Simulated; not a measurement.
# O, a composed functional: a self-consistent calculation at fixed positions

Program: an electronic-structure code (development build), plane waves with its own PAW datasets. The system is an isolated atom, molecule or cluster in a periodic box.

## Input

Lengths are in Å, energies in eV and positions fractional. Keys for the starting density, mixing and convergence are left out.

```yaml
crystal:
  lattice:
    - [10.668326, 0.0, 0.0]
    - [0.0, 11.009913, 0.0]
    - [0.0, 0.0, 11.347365]
  atoms:
    - { symbol: O, position: [0.271113, 0.260412, 0.224687] }
kpoints:
  mp_grid: { grid: [1, 1, 1], shift: [0.0, 0.0, 0.0] }
magnetization:
  spin_polarized: false
scf:
  occupations: { method: fermi_dirac }
  lower_state_search: "off"
hamiltonian:
  pseudopotentials: { kind: paw }
  xc: { exchange: r2scan, correlation: pbe }
basis:
  ecutwfc: 500
```

## Result

- Free energy: -560.3971 eV per cell, -560.3971 eV per atom (its zero depends on the PAW datasets)
- Energy extrapolated to zero smearing: -560.2062 eV per cell
- Valence electrons: 6
- k-points at the start of the run: 1
- Spin: not polarised

Electrons near each atom are the smooth valence density's integral over a sphere (radii in Å: O 0.95). The spheres may overlap, only waves up to 11 Å⁻¹ are summed, and the values aren't ionic charges.

| Atom | Electrons |
|---|---|
| O 1 | 5.03 |

Long-wave Fourier components of the smooth valence density, as its integral over the cell times exp(-iG·r), in electrons:

| h k l | d, Å | Re | Im |
|---|---|---|---|
| 0 0 1 | 11.347 | 0.93 | -5.77 |
| 0 1 0 | 11.010 | -0.38 | -5.82 |
| 1 0 0 | 10.668 | -0.77 | -5.77 |
| 0 1 1 | 7.902 | -5.65 | -0.53 |
| 0 1 -1 | 7.902 | 5.54 | -1.26 |
| 1 0 1 | 7.773 | -5.67 | -0.15 |
| 1 0 -1 | 7.773 | 5.43 | -1.63 |
| 1 1 0 | 7.662 | -5.54 | 1.11 |
| 1 -1 0 | 7.662 | 5.64 | -0.38 |
| 1 1 1 | 6.350 | 0.21 | 5.51 |
| 1 1 -1 | 6.350 | -1.93 | -5.16 |
| 1 -1 1 | 6.350 | 0.51 | -5.49 |
| 1 -1 -1 | 6.350 | 1.24 | 5.37 |
| 0 0 2 | 5.674 | -5.13 | -1.69 |

This state isn't known to be the ground state.
